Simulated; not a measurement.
# Ni2TlGa, PBE: a self-consistent calculation at fixed positions

Program: an electronic-structure code (development build), plane waves with its own PAW datasets. The cell is a known structure type with other elements put in, then strained and with its atoms displaced. It was generated, and needn't be a real material.

## Input

Lengths are in Å, energies in eV and positions fractional. Keys for the starting density, mixing and convergence are left out.

```yaml
crystal:
  lattice:
    - [0.023665, 3.241526, 3.230907]
    - [3.216831, 0.022891, 3.231681]
    - [3.205191, 3.230659, 0.034531]
  atoms:
    - { symbol: Ni, position: [0.23572, 0.259147, 0.256803] }
    - { symbol: Ni, position: [0.716521, 0.770787, 0.788972] }
    - { symbol: Tl, position: [0.487675, 0.510942, 0.486881] }
    - { symbol: Ga, position: [0.035232, 0.004439, 0.98141] }
kpoints:
  mp_grid: { grid: [5, 5, 5], shift: [0.5, 0.5, 0.5] }
magnetization:
  spin_polarized: false
scf:
  occupations: { method: fermi_dirac }
  lower_state_search: "off"
hamiltonian:
  pseudopotentials: { kind: paw }
  xc: pbe
basis:
  ecutwfc: 420
```

## Result

- Free energy: -26905.9265 eV per cell, -6726.4816 eV per atom (its zero depends on the PAW datasets)
- Energy extrapolated to zero smearing: -26905.8854 eV per cell
- Valence electrons: 62
- k-points at the start of the run: 63
- Spin: not polarised

Electrons near each atom are the smooth valence density's integral over a sphere (radii in Å: Ni 1.38, Tl 1.40, Ga 1.40). The spheres may overlap, only waves up to 11 Å⁻¹ are summed, and the values aren't ionic charges.

| Atom | Electrons |
|---|---|
| Ni 1 | 17.38 |
| Ni 2 | 17.41 |
| Tl 3 | 11.43 |
| Ga 4 | 11.86 |

Long-wave Fourier components of the smooth valence density, as its integral over the cell times exp(-iG·r), in electrons:

| h k l | d, Å | Re | Im |
|---|---|---|---|
| 1 1 1 | 3.741 | -0.74 | -1.89 |
| 0 1 0 | 3.706 | 2.75 | 0.19 |
| 1 0 0 | 3.704 | -0.36 | -3.12 |
| 0 0 1 | 3.688 | 4.60 | 0.05 |
| 1 0 1 | 3.224 | -11.5 | 0.02 |
| 1 1 0 | 3.214 | -11.6 | -3.86 |
| 0 1 1 | 3.199 | -10.3 | 7.53 |
| 2 1 1 | 2.288 | 35.1 | -0.39 |
| 1 2 1 | 2.280 | 34.9 | -5.28 |
| 1 1 2 | 2.275 | 34.4 | -4.54 |
| 1 -1 0 | 2.267 | 34.4 | 4.79 |
| 0 1 -1 | 2.264 | 35.1 | -0.65 |
| 1 0 -1 | 2.255 | 33.5 | 4.06 |
| 2 1 2 | 1.952 | 5.51 | -2.70 |

This state isn't known to be the ground state.
